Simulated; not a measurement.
# NaRhRb2Te6, PBE: a self-consistent calculation at fixed positions

Program: an electronic-structure code (development build), plane waves with its own PAW datasets. The cell is a known structure type with other elements put in, then strained and with its atoms displaced. It was generated, and needn't be a real material.

## Input

Lengths are in Å, energies in eV and positions fractional. Keys for the starting density, mixing and convergence are left out.

```yaml
crystal:
  lattice:
    - [-0.004975, 5.184851, 5.304358]
    - [5.128416, 0.128935, 5.170448]
    - [5.109661, 5.032185, 0.14769]
  atoms:
    - { symbol: Na, position: [0.497803, 0.495865, 0.501842] }
    - { symbol: Rh, position: [0.9976, 0.007424, 0.999835] }
    - { symbol: Rb, position: [0.235576, 0.249633, 0.257001] }
    - { symbol: Rb, position: [0.747041, 0.745899, 0.757018] }
    - { symbol: Te, position: [0.769453, 0.227895, 0.235489] }
    - { symbol: Te, position: [0.233521, 0.769404, 0.232073] }
    - { symbol: Te, position: [0.234251, 0.766254, 0.766132] }
    - { symbol: Te, position: [0.768564, 0.244642, 0.75464] }
    - { symbol: Te, position: [0.229958, 0.239179, 0.766509] }
    - { symbol: Te, position: [0.767481, 0.76672, 0.234279] }
kpoints:
  mp_grid: { grid: [3, 3, 3], shift: [0.5, 0.5, 0.5] }
magnetization:
  spin_polarized: false
scf:
  occupations: { method: fermi_dirac }
  lower_state_search: "off"
hamiltonian:
  pseudopotentials: { kind: paw }
  xc: pbe
basis:
  ecutwfc: 420
```

## Result

- Free energy: -56302.7367 eV per cell, -5630.2737 eV per atom (its zero depends on the PAW datasets)
- Energy extrapolated to zero smearing: -56302.5770 eV per cell
- Valence electrons: 140
- k-points at the start of the run: 14
- Spin: not polarised

Electrons near each atom are the smooth valence density's integral over a sphere (radii in Å: Na 1.40, Rh 1.40, Rb 1.40, Te 1.40). The spheres may overlap, only waves up to 11 Å⁻¹ are summed, and the values aren't ionic charges.

| Atom | Electrons |
|---|---|
| Na 1 | 8.71 |
| Rh 2 | 17.42 |
| Rb 3 | 7.51 |
| Rb 4 | 7.51 |
| Te 5 | 14.27 |
| Te 6 | 14.25 |
| Te 7 | 14.20 |
| Te 8 | 14.23 |
| Te 9 | 14.24 |
| Te 10 | 14.20 |

Long-wave Fourier components of the smooth valence density, as its integral over the cell times exp(-iG·r), in electrons:

| h k l | d, Å | Re | Im |
|---|---|---|---|
| 1 0 0 | 6.011 | 16.6 | 0.12 |
| 1 1 1 | 6.003 | 15.0 | -0.74 |
| 0 1 0 | 5.803 | 14.3 | -0.99 |
| 0 0 1 | 5.775 | 14.0 | 0.18 |
| 1 1 0 | 5.158 | 35.4 | -1.92 |
| 0 1 1 | 5.122 | 35.5 | -1.08 |
| 1 0 1 | 5.038 | 35.2 | -1.08 |
| 2 1 1 | 3.708 | 8.96 | 1.16 |
| 1 2 1 | 3.639 | 8.71 | -1.07 |
| 1 0 -1 | 3.629 | 8.69 | 0.24 |
| 1 -1 0 | 3.600 | 8.69 | 1.49 |
| 1 1 2 | 3.583 | 8.52 | -1.40 |
| 0 1 -1 | 3.509 | 8.21 | 2.91 |
| 2 2 1 | 3.151 | 3.93 | -1.13 |

This state isn't known to be the ground state.
